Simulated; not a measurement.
# Pt3Er3In3, a composed functional: a self-consistent calculation at fixed positions

Program: an electronic-structure code (development build), plane waves with its own PAW datasets. The cell is strained, with displaced atoms. It was generated, and needn't be a real material.

## Input

Lengths are in Å, energies in eV and positions fractional. Keys for the starting density, mixing and convergence are left out.

```yaml
crystal:
  lattice:
    - [7.635379, 0.021499, 0.033749]
    - [-3.799071, 6.576722, -0.01705]
    - [0.016899, -0.000101, 3.818529]
  atoms:
    - { symbol: Pt, position: [0.296626, 0.640272, 0.006451] }
    - { symbol: Pt, position: [0.698118, 0.341475, 0.979042] }
    - { symbol: Er, position: [0.593717, 0.017893, 0.506922] }
    - { symbol: Er, position: [0.428323, 0.410616, 0.514876] }
    - { symbol: Er, position: [0.993201, 0.579197, 0.514562] }
    - { symbol: Pt, position: [0.963978, 0.965327, 0.468136] }
    - { symbol: In, position: [0.270429, 0.011903, 0.008126] }
    - { symbol: In, position: [0.715934, 0.736144, 0.029124] }
    - { symbol: In, position: [0.993348, 0.229637, 0.996309] }
kpoints:
  mp_grid: { grid: [3, 3, 5], shift: [0.0, 0.0, 0.5] }
magnetization:
  spin_polarized: false
scf:
  occupations: { method: fermi_dirac }
  lower_state_search: standard
hamiltonian:
  pseudopotentials: { kind: paw }
  xc: { exchange: r2scan, correlation: pbe }
basis:
  ecutwfc: 500
```

## Result

- Free energy: -90731.1171 eV per cell, -10081.2352 eV per atom (its zero depends on the PAW datasets)
- Energy extrapolated to zero smearing: -90730.5416 eV per cell
- Valence electrons: 159
- k-points at the start of the run: 23
- Spin: not polarised

Electrons near each atom are the smooth valence density's integral over a sphere (radii in Å: Pt 1.40, Er 1.40, In 1.40). The spheres may overlap, only waves up to 11 Å⁻¹ are summed, and the values aren't ionic charges.

| Atom | Electrons |
|---|---|
| Pt 1 | 17.05 |
| Pt 2 | 17.17 |
| Er 3 | 20.01 |
| Er 4 | 19.98 |
| Er 5 | 20.06 |
| Pt 6 | 17.20 |
| In 7 | 11.55 |
| In 8 | 11.70 |
| In 9 | 11.64 |

Long-wave Fourier components of the smooth valence density, as its integral over the cell times exp(-iG·r), in electrons:

| h k l | d, Å | Re | Im |
|---|---|---|---|
| 1 0 0 | 6.622 | -1.07 | 6.99 |
| 1 -1 0 | 6.590 | -6.07 | -0.96 |
| 0 1 0 | 6.587 | -5.95 | -1.70 |
| 0 0 1 | 3.818 | -9.18 | 0.47 |
| 2 -1 0 | 3.817 | 4.67 | -7.42 |
| 1 1 0 | 3.816 | 8.98 | 19.1 |
| 1 -2 0 | 3.797 | 10.6 | 9.00 |
| 1 0 1 | 3.319 | -2.12 | -7.90 |
| 1 -1 1 | 3.315 | -3.96 | -0.83 |
| 2 0 0 | 3.311 | 14.9 | 3.11 |
| 0 1 -1 | 3.304 | -9.78 | 3.53 |
| 0 1 1 | 3.303 | -1.70 | -6.34 |
| 1 0 -1 | 3.297 | -1.71 | -2.71 |
| 2 -2 0 | 3.295 | 27.5 | 2.81 |

This state isn't known to be the ground state.
